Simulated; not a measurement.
# V2F6, r2SCAN: a self-consistent calculation at fixed positions

Program: an electronic-structure code (development build), plane waves with its own PAW datasets. The cell is a known structure type with other elements put in, at an estimated volume. It was generated, and needn't be a real material.

## Input

Lengths are in Å, energies in eV and positions fractional. Keys for the starting density, mixing and convergence are left out.

```yaml
crystal:
  lattice:
    - [4.82954101, 0.0, 0.0]
    - [-2.41477, 4.18250766, 0.0]
    - [-2.41477, 1.39416956, 4.50964227]
  atoms:
    - { symbol: V, position: [0.0, 0.0, 0.0] }
    - { symbol: V, position: [0.5, 0.5, 0.5] }
    - { symbol: F, position: [0.9014, 0.75, 0.75] }
    - { symbol: F, position: [0.25, 0.4014, 0.75] }
    - { symbol: F, position: [0.5986, 0.0986, 0.75] }
    - { symbol: F, position: [0.0986, 0.25, 0.25] }
    - { symbol: F, position: [0.75, 0.5986, 0.25] }
    - { symbol: F, position: [0.4014, 0.9014, 0.25] }
kpoints:
  mp_grid: { grid: [5, 5, 4], shift: [0.0, 0.0, 0.0] }
magnetization:
  spin_polarized: true
scf:
  occupations: { method: tetrahedron }
hamiltonian:
  pseudopotentials: { kind: paw }
  xc: r2scan
basis:
  ecutwfc: 500
```

## Result

- Free energy: -10701.4279 eV per cell, -1337.6785 eV per atom (its zero depends on the PAW datasets)
- Valence electrons: 68
- k-points at the start of the run: 33
- Spin: collinear
- Total spin moment of the cell: about 4.0 μB

Electrons near each atom are the smooth valence density's integral over a sphere (radii in Å: V 1.40, F 0.96). The spheres may overlap, only waves up to 11 Å⁻¹ are summed, and the values aren't ionic charges. The spin moments are the program's own, from other spheres that don't overlap.

| Atom | Electrons | Spin moment, μB |
|---|---|---|
| V 1 | 12.88 | 1.55 |
| V 2 | 12.88 | 1.55 |
| F 3 | 6.79 | 0.01 |
| F 4 | 6.79 | 0.01 |
| F 5 | 6.79 | 0.01 |
| F 6 | 6.79 | 0.01 |
| F 7 | 6.79 | 0.01 |
| F 8 | 6.79 | 0.01 |

Long-wave Fourier components of the smooth valence density, as its integral over the cell times exp(-iG·r), in electrons:

| h k l | d, Å | Re | Im |
|---|---|---|---|
| 1 -1 0 | 3.557 | 19.9 | 0.00 |
| 0 1 1 | 3.557 | 19.9 | 0.00 |
| 1 0 -1 | 3.557 | 19.9 | 0.00 |
| 0 1 -1 | 2.630 | 13.3 | 0.00 |
| 1 0 1 | 2.630 | 13.3 | 0.00 |
| 1 -1 -2 | 2.630 | 13.3 | 0.00 |
| 1 -2 -1 | 2.415 | -0.35 | 0.00 |
| 2 -1 -1 | 2.415 | -0.35 | 0.00 |
| 1 1 0 | 2.415 | -0.37 | 0.00 |
| 0 0 2 | 2.255 | -13.9 | 0.00 |
| 1 -2 0 | 2.129 | -22.0 | 0.00 |
| 2 -1 0 | 2.129 | 22.0 | 0.00 |
| 2 -1 -2 | 2.129 | -22.0 | 0.00 |
| 1 1 -1 | 2.129 | 22.0 | 0.00 |

This state isn't known to be the ground state.
